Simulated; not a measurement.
# Mn2As2Zn, PBE: a self-consistent calculation at fixed positions

Program: an electronic-structure code (development build), plane waves with its own PAW datasets. The cell is disordered. It was generated, and needn't be a real material.

## Input

Lengths are in Å, energies in eV and positions fractional. Keys for the starting density, mixing and convergence are left out.

```yaml
crystal:
  lattice:
    - [4.691221, 0.529053, -0.316863]
    - [0.291053, 4.28012, -0.77209]
    - [-0.724316, -0.274984, 5.160573]
  atoms:
    - { symbol: Mn, position: [0.434543, 0.411901, 0.900508] }
    - { symbol: Mn, position: [0.047324, 0.96638, 0.618448] }
    - { symbol: As, position: [0.461785, 0.054592, 0.256407] }
    - { symbol: As, position: [0.927511, 0.697486, 0.080785] }
    - { symbol: Zn, position: [0.60168, 0.610594, 0.518085] }
kpoints:
  mp_grid: { grid: [4, 4, 4], shift: [0.5, 0.5, 0.5] }
magnetization:
  spin_polarized: false
scf:
  occupations: { method: fermi_dirac }
  lower_state_search: "off"
hamiltonian:
  pseudopotentials: { kind: paw }
  xc: pbe
basis:
  ecutwfc: 420
```

## Result

- Free energy: -20823.8174 eV per cell, -4164.7635 eV per atom (its zero depends on the PAW datasets)
- Energy extrapolated to zero smearing: -20823.6167 eV per cell
- Valence electrons: 72
- k-points at the start of the run: 32
- Spin: not polarised

Electrons near each atom are the smooth valence density's integral over a sphere (radii in Å: Mn 1.40, As 1.40, Zn 1.40). The spheres may overlap, only waves up to 11 Å⁻¹ are summed, and the values aren't ionic charges.

| Atom | Electrons |
|---|---|
| Mn 1 | 14.09 |
| Mn 2 | 13.94 |
| As 3 | 13.92 |
| As 4 | 13.83 |
| Zn 5 | 11.20 |

Long-wave Fourier components of the smooth valence density, as its integral over the cell times exp(-iG·r), in electrons:

| h k l | d, Å | Re | Im |
|---|---|---|---|
| 0 0 1 | 4.994 | 1.30 | -1.36 |
| 1 0 0 | 4.577 | -8.47 | -0.26 |
| 0 1 0 | 4.191 | 1.35 | 9.70 |
| 1 0 -1 | 3.710 | -4.17 | -8.73 |
| 0 1 -1 | 3.593 | -15.2 | 4.47 |
| 1 1 0 | 3.343 | 1.15 | 8.13 |
| 1 1 -1 | 3.247 | -12.1 | -2.42 |
| 1 0 1 | 3.116 | 3.71 | 3.64 |
| 0 1 1 | 2.928 | -8.99 | -9.76 |
| 1 -1 0 | 2.888 | 20.1 | -20.9 |
| 1 -1 1 | 2.536 | -10.1 | 12.9 |
| 0 0 2 | 2.497 | 6.89 | -8.86 |
| 1 1 1 | 2.467 | -8.28 | 39.8 |
| 1 -1 -1 | 2.466 | 0.56 | -23.6 |

This state isn't known to be the ground state.
